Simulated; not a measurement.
# Bi4Pb2CdS9, PBE: a self-consistent calculation at fixed positions

Program: an electronic-structure code (development build), plane waves with its own PAW datasets. The cell is strained, with displaced atoms. It was generated, and needn't be a real material.

## Input

Lengths are in Å, energies in eV and positions fractional. Keys for the starting density, mixing and convergence are left out.

```yaml
crystal:
  lattice:
    - [-0.00419, 3.933659, -0.02693]
    - [6.351713, -1.973701, 0.110807]
    - [2.286023, 0.097506, -14.915658]
  atoms:
    - { symbol: Bi, position: [0.732192, 0.480739, 0.875033] }
    - { symbol: Bi, position: [0.225046, 0.494457, 0.13431] }
    - { symbol: Bi, position: [0.363832, 0.696959, 0.560453] }
    - { symbol: Bi, position: [0.662682, 0.301658, 0.435962] }
    - { symbol: Pb, position: [0.034607, 0.089827, 0.681448] }
    - { symbol: Pb, position: [0.953006, 0.884654, 0.31981] }
    - { symbol: Cd, position: [0.979222, 0.00106, 0.003146] }
    - { symbol: S, position: [0.623404, 0.273777, 0.035963] }
    - { symbol: S, position: [0.369749, 0.735767, 0.964746] }
    - { symbol: S, position: [0.104593, 0.227805, 0.84437] }
    - { symbol: S, position: [0.906864, 0.793262, 0.155954] }
    - { symbol: S, position: [0.002399, 0.997751, 0.492585] }
    - { symbol: S, position: [0.69881, 0.414996, 0.614353] }
    - { symbol: S, position: [0.292351, 0.58844, 0.386362] }
    - { symbol: S, position: [0.398825, 0.814994, 0.728528] }
    - { symbol: S, position: [0.600053, 0.167873, 0.271484] }
kpoints:
  mp_grid: { grid: [5, 3, 2], shift: [0.0, 0.5, 0.5] }
magnetization:
  spin_polarized: false
scf:
  occupations: { method: fermi_dirac }
  lower_state_search: "off"
hamiltonian:
  pseudopotentials: { kind: paw }
  xc: pbe
basis:
  ecutwfc: 420
```

## Result

- Free energy: -89777.0900 eV per cell, -5611.0681 eV per atom (its zero depends on the PAW datasets)
- Energy extrapolated to zero smearing: -89777.0822 eV per cell
- Valence electrons: 162
- k-points at the start of the run: 15
- Spin: not polarised

Electrons near each atom are the smooth valence density's integral over a sphere (radii in Å: Bi 1.40, Pb 1.40, Cd 1.40, S 1.32). The spheres may overlap, only waves up to 11 Å⁻¹ are summed, and the values aren't ionic charges.

| Atom | Electrons |
|---|---|
| Bi 1 | 12.70 |
| Bi 2 | 12.59 |
| Bi 3 | 12.73 |
| Bi 4 | 12.73 |
| Pb 5 | 12.02 |
| Pb 6 | 12.07 |
| Cd 7 | 18.73 |
| S 8 | 5.32 |
| S 9 | 5.27 |
| S 10 | 5.39 |
| S 11 | 5.36 |
| S 12 | 5.38 |
| S 13 | 5.32 |
| S 14 | 5.37 |
| S 15 | 5.30 |
| S 16 | 5.29 |

Long-wave Fourier components of the smooth valence density, as its integral over the cell times exp(-iG·r), in electrons:

| h k l | d, Å | Re | Im |
|---|---|---|---|
| 0 0 1 | 14.948 | 2.97 | -1.50 |
| 0 0 2 | 7.474 | 21.7 | 0.36 |
| 0 1 0 | 6.291 | 5.47 | -0.23 |
| 0 1 1 | 6.104 | 6.16 | -2.33 |
| 0 1 -1 | 5.535 | -3.14 | -2.32 |
| 0 1 2 | 5.173 | 8.03 | -1.86 |
| 0 0 3 | 4.983 | 13.8 | -0.67 |
| 0 1 -2 | 4.519 | -7.46 | 0.67 |
| 0 1 3 | 4.194 | 27.0 | -0.96 |
| 1 -1 0 | 3.759 | 15.9 | 2.35 |
| 1 0 0 | 3.750 | 18.3 | 3.20 |
| 0 0 4 | 3.737 | -4.37 | 1.79 |
| 1 0 1 | 3.684 | 16.0 | -1.48 |
| 0 1 -3 | 3.670 | 50.5 | 4.35 |

This state isn't known to be the ground state.
